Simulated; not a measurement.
# GeZr, PBE: a self-consistent calculation at fixed positions

Program: an electronic-structure code (development build), plane waves with its own PAW datasets. The cell is a known structure type with other elements put in, then strained and with its atoms displaced. It was generated, and needn't be a real material.

## Input

Lengths are in Å, energies in eV and positions fractional. Keys for the starting density, mixing and convergence are left out.

```yaml
crystal:
  lattice:
    - [0.015424, 2.719229, 2.720125]
    - [2.701173, -0.001203, 2.736753]
    - [2.680158, 2.714842, 0.019811]
  atoms:
    - { symbol: Ge, position: [0.01961, 0.988097, 0.005574] }
    - { symbol: Zr, position: [0.531374, 0.493185, 0.543518] }
kpoints:
  mp_grid: { grid: [6, 6, 6], shift: [0.5, 0.0, 0.0] }
magnetization:
  spin_polarized: false
scf:
  occupations: { method: fermi_dirac }
  lower_state_search: "off"
hamiltonian:
  pseudopotentials: { kind: paw }
  xc: pbe
basis:
  ecutwfc: 420
```

## Result

- Free energy: -8480.1390 eV per cell, -4240.0695 eV per atom (its zero depends on the PAW datasets)
- Energy extrapolated to zero smearing: -8480.1274 eV per cell
- Valence electrons: 26
- k-points at the start of the run: 108
- Spin: not polarised

Electrons near each atom are the smooth valence density's integral over a sphere (radii in Å: Ge 1.40, Zr 1.40). The spheres may overlap, only waves up to 11 Å⁻¹ are summed, and the values aren't ionic charges.

| Atom | Electrons |
|---|---|
| Ge 1 | 13.35 |
| Zr 2 | 10.14 |

Long-wave Fourier components of the smooth valence density, as its integral over the cell times exp(-iG·r), in electrons:

| h k l | d, Å | Re | Im |
|---|---|---|---|
| 0 1 0 | 3.140 | 3.75 | 0.48 |
| 1 1 1 | 3.138 | 4.30 | 1.76 |
| 1 0 0 | 3.114 | 3.83 | -0.01 |
| 0 0 1 | 3.107 | 4.01 | 1.32 |
| 1 1 0 | 2.718 | 14.3 | -1.24 |
| 1 0 1 | 2.718 | 13.6 | -3.78 |
| 0 1 1 | 2.683 | 14.0 | -0.79 |
| 2 1 1 | 1.923 | 9.27 | -3.15 |
| 1 2 1 | 1.923 | 9.72 | -1.14 |
| 0 1 -1 | 1.921 | 9.75 | 1.67 |
| 1 -1 0 | 1.911 | 9.64 | -2.06 |
| 1 1 2 | 1.907 | 9.13 | -2.66 |
| 1 0 -1 | 1.897 | 9.76 | -0.40 |
| 2 2 1 | 1.643 | 4.39 | 0.31 |

This state isn't known to be the ground state.
